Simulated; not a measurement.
# ScHg, PBE: a self-consistent calculation at fixed positions

Program: an electronic-structure code (development build), plane waves with its own PAW datasets. The cell matches entry 1522352 of the Crystallography Open Database, at 0.991 times its volume per atom.

## Input

Lengths are in Å, energies in eV and positions fractional. Keys for the starting density, mixing and convergence are left out.

```yaml
crystal:
  lattice:
    - [3.469562, 0.0, 0.0]
    - [0.0, 3.469562, 0.0]
    - [0.0, 0.0, 3.469562]
  atoms:
    - { symbol: Sc, position: [0.5, 0.5, 0.5] }
    - { symbol: Hg, position: [0.0, 0.0, 0.0] }
kpoints:
  mp_grid: { grid: [5, 5, 5], shift: [0.5, 0.5, 0.5] }
magnetization:
  spin_polarized: false
scf:
  occupations: { method: fermi_dirac }
  lower_state_search: "off"
hamiltonian:
  pseudopotentials: { kind: paw }
  xc: pbe
basis:
  ecutwfc: 420
```

## Result

- Free energy: -15950.1576 eV per cell, -7975.0788 eV per atom (its zero depends on the PAW datasets)
- Energy extrapolated to zero smearing: -15950.1299 eV per cell
- Valence electrons: 31
- k-points at the start of the run: 10
- Spin: not polarised

Electrons near each atom are the smooth valence density's integral over a sphere (radii in Å: Sc 1.40, Hg 1.40). The spheres may overlap, only waves up to 11 Å⁻¹ are summed, and the values aren't ionic charges.

| Atom | Electrons |
|---|---|
| Sc 1 | 9.48 |
| Hg 2 | 18.76 |

Long-wave Fourier components of the smooth valence density, as its integral over the cell times exp(-iG·r), in electrons:

| h k l | d, Å | Re | Im |
|---|---|---|---|
| 0 0 1 | 3.470 | 6.92 | 0.00 |
| 0 1 0 | 3.470 | 6.92 | 0.00 |
| 1 0 0 | 3.470 | 6.92 | 0.00 |
| 0 1 1 | 2.453 | 15.4 | 0.00 |
| 0 1 -1 | 2.453 | 15.4 | 0.00 |
| 1 0 1 | 2.453 | 15.4 | 0.00 |
| 1 0 -1 | 2.453 | 15.4 | 0.00 |
| 1 1 0 | 2.453 | 15.4 | 0.00 |
| 1 -1 0 | 2.453 | 15.4 | 0.00 |
| 1 1 1 | 2.003 | 3.54 | 0.00 |
| 1 1 -1 | 2.003 | 3.54 | 0.00 |
| 1 -1 1 | 2.003 | 3.54 | 0.00 |
| 1 -1 -1 | 2.003 | 3.54 | 0.00 |
| 0 0 2 | 1.735 | 9.23 | 0.00 |

This state isn't known to be the ground state.
